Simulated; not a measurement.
# CdF2, a composed functional: a self-consistent calculation at fixed positions

Program: an electronic-structure code (development build), plane waves with its own PAW datasets. The cell is disordered. It was generated, and needn't be a real material.

## Input

Lengths are in Å, energies in eV and positions fractional. Keys for the starting density, mixing and convergence are left out.

```yaml
crystal:
  lattice:
    - [3.320882, -0.370792, -1.070756]
    - [-0.431757, 3.062653, -0.44158]
    - [0.54058, -0.922701, 3.995635]
  atoms:
    - { symbol: Cd, position: [0.403245, 0.135875, 0.469607] }
    - { symbol: F, position: [0.971886, 0.850252, 0.818117] }
    - { symbol: F, position: [0.86812, 0.382365, 0.139034] }
kpoints:
  mp_grid: { grid: [5, 6, 5], shift: [0.0, 0.5, 0.0] }
magnetization:
  spin_polarized: false
scf:
  occupations: { method: fermi_dirac }
  lower_state_search: "off"
hamiltonian:
  pseudopotentials: { kind: paw }
  xc: { exchange: { pbe: 0.24, rpw86: 0.76 }, correlation: vwn5 }
basis:
  ecutwfc: 420
```

## Result

- Free energy: -9989.6142 eV per cell, -3329.8714 eV per atom (its zero depends on the PAW datasets)
- Energy extrapolated to zero smearing: -9989.6053 eV per cell
- Valence electrons: 34
- k-points at the start of the run: 75
- Spin: not polarised

Electrons near each atom are the smooth valence density's integral over a sphere (radii in Å: Cd 1.40, F 0.96). The spheres may overlap, only waves up to 11 Å⁻¹ are summed, and the values aren't ionic charges.

| Atom | Electrons |
|---|---|
| Cd 1 | 18.35 |
| F 2 | 6.67 |
| F 3 | 6.67 |

Long-wave Fourier components of the smooth valence density, as its integral over the cell times exp(-iG·r), in electrons:

| h k l | d, Å | Re | Im |
|---|---|---|---|
| 0 0 1 | 3.725 | -8.47 | -2.00 |
| 1 0 0 | 3.343 | -2.08 | -2.86 |
| 0 1 -1 | 2.877 | -1.06 | 4.84 |
| 1 0 -1 | 2.852 | 14.1 | 6.13 |
| 0 1 0 | 2.792 | 7.57 | -8.89 |
| 1 -1 0 | 2.498 | -2.65 | -15.6 |
| 1 -1 1 | 2.286 | 0.12 | 15.7 |
| 1 0 1 | 2.235 | 13.0 | 11.7 |
| 1 1 -1 | 2.089 | 16.3 | -6.96 |
| 0 1 -2 | 1.971 | 7.00 | -14.9 |
| 1 -1 -1 | 1.913 | -0.82 | 1.73 |
| 1 1 0 | 1.906 | -6.95 | 1.77 |
| 0 1 1 | 1.890 | -12.4 | 9.15 |
| 0 0 2 | 1.862 | 4.82 | 2.33 |

This state isn't known to be the ground state.
